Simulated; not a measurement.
# Na4Cd2Sn2Cr, a composed functional: a self-consistent calculation at fixed positions

Program: an electronic-structure code (development build), plane waves with its own PAW datasets. The cell is a crystal's, with a point defect. It was generated, and needn't be a real material.

## Input

Lengths are in Å, energies in eV and positions fractional. Keys for the starting density, mixing and convergence are left out.

```yaml
crystal:
  lattice:
    - [5.103667, -0.172932, 0.066097]
    - [-2.701597, 4.509096, -0.098088]
    - [0.133929, -0.152174, 10.647021]
  atoms:
    - { symbol: Na, position: [0.332006, 0.656335, 0.412726] }
    - { symbol: Na, position: [0.675033, 0.342535, 0.92562] }
    - { symbol: Na, position: [0.349819, 0.664014, 0.089384] }
    - { symbol: Na, position: [0.661776, 0.333265, 0.585907] }
    - { symbol: Cd, position: [0.992666, 0.999512, 0.26121] }
    - { symbol: Cd, position: [0.986484, 0.984704, 0.754255] }
    - { symbol: Sn, position: [0.327385, 0.66517, 0.761897] }
    - { symbol: Sn, position: [0.643785, 0.323052, 0.253121] }
    - { symbol: Cr, position: [0.939796, 0.85599, 0.518252] }
kpoints:
  mp_grid: { grid: [4, 4, 2], shift: [0.0, 0.5, 0.5] }
magnetization:
  spin_polarized: false
scf:
  occupations: { method: fermi_dirac, width: 0.0424 }
  lower_state_search: "off"
hamiltonian:
  pseudopotentials: { kind: paw }
  xc: { exchange: { slater: 0.46, rpw86: 0.54 }, correlation: pbe }
basis:
  ecutwfc: 420
```

## Result

- Free energy: -37556.1686 eV per cell, -4172.9076 eV per atom (its zero depends on the PAW datasets)
- Energy extrapolated to zero smearing: -37556.1097 eV per cell
- Valence electrons: 118
- k-points at the start of the run: 16
- Spin: not polarised

Electrons near each atom are the smooth valence density's integral over a sphere (radii in Å: Na 1.40, Cd 1.40, Sn 1.40, Cr 1.40). The spheres may overlap, only waves up to 11 Å⁻¹ are summed, and the values aren't ionic charges.

| Atom | Electrons |
|---|---|
| Na 1 | 8.34 |
| Na 2 | 8.23 |
| Na 3 | 8.23 |
| Na 4 | 8.41 |
| Cd 5 | 18.77 |
| Cd 6 | 18.82 |
| Sn 7 | 12.18 |
| Sn 8 | 12.20 |
| Cr 9 | 12.98 |

Long-wave Fourier components of the smooth valence density, as its integral over the cell times exp(-iG·r), in electrons:

| h k l | d, Å | Re | Im |
|---|---|---|---|
| 0 0 1 | 10.641 | -13.3 | 0.78 |
| 0 0 2 | 5.321 | -30.1 | 2.06 |
| 1 -1 0 | 4.546 | 19.0 | -5.33 |
| 0 1 0 | 4.414 | 13.6 | 10.1 |
| 1 0 0 | 4.289 | 16.1 | 5.72 |
| 1 -1 1 | 4.236 | -13.7 | 6.40 |
| 1 -1 -1 | 4.128 | -7.29 | 6.27 |
| 0 1 -1 | 4.117 | -0.14 | -8.23 |
| 0 1 1 | 4.038 | -15.4 | -7.12 |
| 1 0 1 | 3.987 | -8.15 | -0.55 |
| 1 0 -1 | 3.969 | -14.2 | -7.32 |
| 0 0 3 | 3.547 | -8.11 | 3.40 |
| 1 -1 2 | 3.519 | -20.8 | -6.06 |
| 0 1 -2 | 3.444 | -22.0 | 5.35 |

This state isn't known to be the ground state.
